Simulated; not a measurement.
# Cr7Br, PBE: a self-consistent calculation at fixed positions

Program: an electronic-structure code (development build), plane waves with its own PAW datasets. The cell is a crystal's, with a point defect. It was generated, and needn't be a real material.

## Input

Lengths are in Å, energies in eV and positions fractional. Keys for the starting density, mixing and convergence are left out.

```yaml
crystal:
  lattice:
    - [-2.040628, 4.075179, 2.030536]
    - [4.122617, -0.005205, 4.112843]
    - [4.115048, 4.090892, 0.002364]
  atoms:
    - { symbol: Cr, position: [0.030757, 0.982622, 0.001531], spin: 3, spin_axis: [0.70919, 0.70502, 0.00041] }
    - { symbol: Cr, position: [0.017337, 0.023447, 0.478671], spin: 3, spin_axis: [0.70919, 0.70502, 0.00041] }
    - { symbol: Cr, position: [0.952663, 0.455488, 0.066819], spin: 3, spin_axis: [0.70919, 0.70502, 0.00041] }
    - { symbol: Cr, position: [0.971217, 0.45664, 0.54743], spin: 3, spin_axis: [0.70919, 0.70502, 0.00041] }
    - { symbol: Br, position: [0.518666, 0.760496, 0.98412] }
    - { symbol: Cr, position: [0.507648, 0.75061, 0.496253], spin: 3, spin_axis: [0.70919, 0.70502, 0.00041] }
    - { symbol: Cr, position: [0.482752, 0.252491, 0.00295], spin: 3, spin_axis: [0.70919, 0.70502, 0.00041] }
    - { symbol: Cr, position: [0.497556, 0.282041, 0.492698], spin: 3, spin_axis: [0.70919, 0.70502, 0.00041] }
kpoints:
  mp_grid: { grid: [4, 4, 4], shift: [0.0, 0.5, 0.0] }
magnetization:
  noncollinear: true
  spin_orbit: false
scf:
  occupations: { method: fermi_dirac }
hamiltonian:
  pseudopotentials: { kind: paw }
  xc: pbe
basis:
  ecutwfc: 420
```

## Result

- Free energy: -26420.3866 eV per cell, -3302.5483 eV per atom (its zero depends on the PAW datasets)
- Energy extrapolated to zero smearing: -26420.2690 eV per cell
- Valence electrons: 105
- k-points at the start of the run: 32
- Spin: spinor wavefunctions
- Total spin moment of the cell: about (0.0, 0.0, 4.0) μB

Electrons near each atom are the smooth valence density's integral over a sphere (radii in Å: Cr 1.40, Br 1.40). The spheres may overlap, only waves up to 11 Å⁻¹ are summed, and the values aren't ionic charges. The spin moments are the program's own, under a smooth weight round each atom that overlaps its neighbours', so an atom can show some of a neighbour's spin and they needn't add up to the total.

| Atom | Electrons | Spin moment (x, y, z), μB |
|---|---|---|
| Cr 1 | 13.06 | 0.00, 0.00, 3.00 |
| Cr 2 | 13.13 | 0.00, 0.00, -2.81 |
| Cr 3 | 13.15 | 0.00, 0.00, 2.85 |
| Cr 4 | 13.11 | 0.00, 0.00, 2.88 |
| Br 5 | 6.12 | 0.00, 0.00, 0.03 |
| Cr 6 | 13.01 | 0.00, 0.00, 3.08 |
| Cr 7 | 13.11 | 0.00, 0.00, -2.90 |
| Cr 8 | 13.18 | 0.00, 0.00, -2.80 |

Long-wave Fourier components of the smooth valence density, as its integral over the cell times exp(-iG·r), in electrons:

| h k l | d, Å | Re | Im |
|---|---|---|---|
| 0 1 1 | 4.962 | 1.57 | -4.45 |
| 0 1 0 | 4.958 | -1.50 | -13.8 |
| 0 0 1 | 4.734 | -7.42 | -3.58 |
| 1 0 0 | 4.706 | 6.08 | 1.71 |
| 1 0 1 | 4.084 | 6.67 | -3.14 |
| 1 -1 0 | 3.761 | 3.86 | -8.50 |
| 1 1 1 | 3.751 | -2.28 | 7.17 |
| 1 -1 -1 | 3.155 | -0.17 | -10.7 |
| 1 1 0 | 3.147 | 2.13 | -6.50 |
| 0 2 1 | 2.912 | 6.08 | -0.17 |
| 1 0 -1 | 2.892 | 5.46 | 0.84 |
| 0 1 2 | 2.776 | -0.43 | 3.05 |
| 0 1 -1 | 2.774 | 3.36 | -4.17 |
| 1 -1 1 | 2.772 | -1.90 | -10.8 |

This state isn't known to be the ground state.
